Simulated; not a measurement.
# Li3BrO, a composed functional: a self-consistent calculation at fixed positions

Program: an electronic-structure code (development build), plane waves with its own PAW datasets. The cell matches entry 7223666 of the Crystallography Open Database, at 0.995 times its volume per atom.

## Input

Lengths are in Å, energies in eV and positions fractional. Keys for the starting density, mixing and convergence are left out.

```yaml
crystal:
  lattice:
    - [4.048528, 0.0, 0.0]
    - [0.0, 4.048528, 0.0]
    - [0.0, 0.0, 4.048528]
  atoms:
    - { symbol: Li, position: [0.5, 0.0, 0.0] }
    - { symbol: Li, position: [0.0, 0.5, 0.0] }
    - { symbol: Li, position: [0.0, 0.0, 0.5] }
    - { symbol: Br, position: [0.5, 0.5, 0.5] }
    - { symbol: O, position: [0.0, 0.0, 0.0] }
kpoints:
  mp_grid: { grid: [5, 5, 5], shift: [0.5, 0.5, 0.5] }
magnetization:
  spin_polarized: false
scf:
  occupations: { method: fermi_dirac }
  lower_state_search: "off"
hamiltonian:
  pseudopotentials: { kind: paw }
  xc: { exchange: pbe, correlation: pbe }
basis:
  ecutwfc: 420
```

## Result

- Free energy: -3970.6710 eV per cell, -794.1342 eV per atom (its zero depends on the PAW datasets)
- Energy extrapolated to zero smearing: -3970.6710 eV per cell
- Valence electrons: 22
- k-points at the start of the run: 10
- Spin: not polarised

Electrons near each atom are the smooth valence density's integral over a sphere (radii in Å: Li 1.40, Br 1.40, O 0.95). The spheres may overlap, only waves up to 11 Å⁻¹ are summed, and the values aren't ionic charges.

| Atom | Electrons |
|---|---|
| Li 1 | 3.01 |
| Li 2 | 3.01 |
| Li 3 | 3.01 |
| Br 4 | 6.13 |
| O 5 | 5.65 |

Long-wave Fourier components of the smooth valence density, as its integral over the cell times exp(-iG·r), in electrons:

| h k l | d, Å | Re | Im |
|---|---|---|---|
| 0 0 1 | 4.048 | 3.21 | 0.00 |
| 0 1 0 | 4.048 | 3.21 | 0.00 |
| 1 0 0 | 4.048 | 3.21 | 0.00 |
| 0 1 1 | 2.863 | 5.32 | 0.00 |
| 0 1 -1 | 2.863 | 5.32 | 0.00 |
| 1 0 1 | 2.863 | 5.32 | 0.00 |
| 1 0 -1 | 2.863 | 5.32 | 0.00 |
| 1 1 0 | 2.863 | 5.32 | 0.00 |
| 1 -1 0 | 2.863 | 5.32 | 0.00 |
| 1 1 1 | 2.337 | -2.76 | 0.00 |
| 1 1 -1 | 2.337 | -2.76 | 0.00 |
| 1 -1 1 | 2.337 | -2.76 | 0.00 |
| 1 -1 -1 | 2.337 | -2.76 | 0.00 |
| 0 0 2 | 2.024 | 8.34 | 0.00 |

This state isn't known to be the ground state.
